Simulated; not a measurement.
# F4P2N2, PBE: a self-consistent calculation at fixed positions

Program: an electronic-structure code (development build), plane waves with its own PAW datasets. The cell matches entry 4344111 of the Crystallography Open Database, at 1.008 times its volume per atom.

## Input

Lengths are in Å, energies in eV and positions fractional. Keys for the starting density, mixing and convergence are left out.

```yaml
crystal:
  lattice:
    - [4.355949, 2.696778, 0.0]
    - [4.355949, -2.696778, 0.0]
    - [0.0, 0.0, -4.872246]
  atoms:
    - { symbol: F, position: [0.424, 0.826, 0.932] }
    - { symbol: F, position: [0.576, 0.174, 0.432] }
    - { symbol: F, position: [0.174, 0.576, 0.932] }
    - { symbol: F, position: [0.826, 0.424, 0.432] }
    - { symbol: P, position: [0.129, 0.871, 0.0] }
    - { symbol: P, position: [0.871, 0.129, 0.5] }
    - { symbol: "N", position: [0.915, 0.085, 0.797] }
    - { symbol: "N", position: [0.085, 0.915, 0.297] }
kpoints:
  mp_grid: { grid: [4, 4, 4], shift: [0.0, 0.0, 0.5] }
magnetization:
  spin_polarized: false
scf:
  occupations: { method: fermi_dirac }
  lower_state_search: "off"
hamiltonian:
  pseudopotentials: { kind: paw }
  xc: pbe
basis:
  ecutwfc: 420
```

## Result

- Free energy: -5514.0304 eV per cell, -689.2538 eV per atom (its zero depends on the PAW datasets)
- Energy extrapolated to zero smearing: -5514.0304 eV per cell
- Valence electrons: 48
- k-points at the start of the run: 14
- Spin: not polarised

Electrons near each atom are the smooth valence density's integral over a sphere (radii in Å: F 0.96, P 1.39, N 1.02). The spheres may overlap, only waves up to 11 Å⁻¹ are summed, and the values aren't ionic charges.

| Atom | Electrons |
|---|---|
| F 1 | 6.93 |
| F 2 | 6.93 |
| F 3 | 6.93 |
| F 4 | 6.93 |
| P 5 | 11.15 |
| P 6 | 11.15 |
| N 7 | 5.68 |
| N 8 | 5.68 |

Long-wave Fourier components of the smooth valence density, as its integral over the cell times exp(-iG·r), in electrons:

| h k l | d, Å | Re | Im |
|---|---|---|---|
| 0 1 0 | 4.586 | 6.17 | 0.00 |
| 1 0 0 | 4.586 | 6.17 | 0.00 |
| 1 1 0 | 4.356 | 14.1 | 0.00 |
| 0 1 1 | 3.339 | -2.58 | 15.5 |
| 0 1 -1 | 3.339 | 2.58 | 15.5 |
| 1 0 1 | 3.339 | 2.58 | -15.5 |
| 1 0 -1 | 3.339 | -2.58 | -15.5 |
| 1 -1 0 | 2.697 | -13.6 | 0.00 |
| 1 2 0 | 2.557 | 11.1 | 0.00 |
| 2 1 0 | 2.557 | 11.1 | 0.00 |
| 0 0 2 | 2.436 | 9.26 | 17.7 |
| 1 -1 1 | 2.360 | -9.17 | 9.55 |
| 1 -1 -1 | 2.360 | 9.17 | 9.55 |
| 0 2 0 | 2.293 | 2.73 | 0.00 |

This state isn't known to be the ground state.
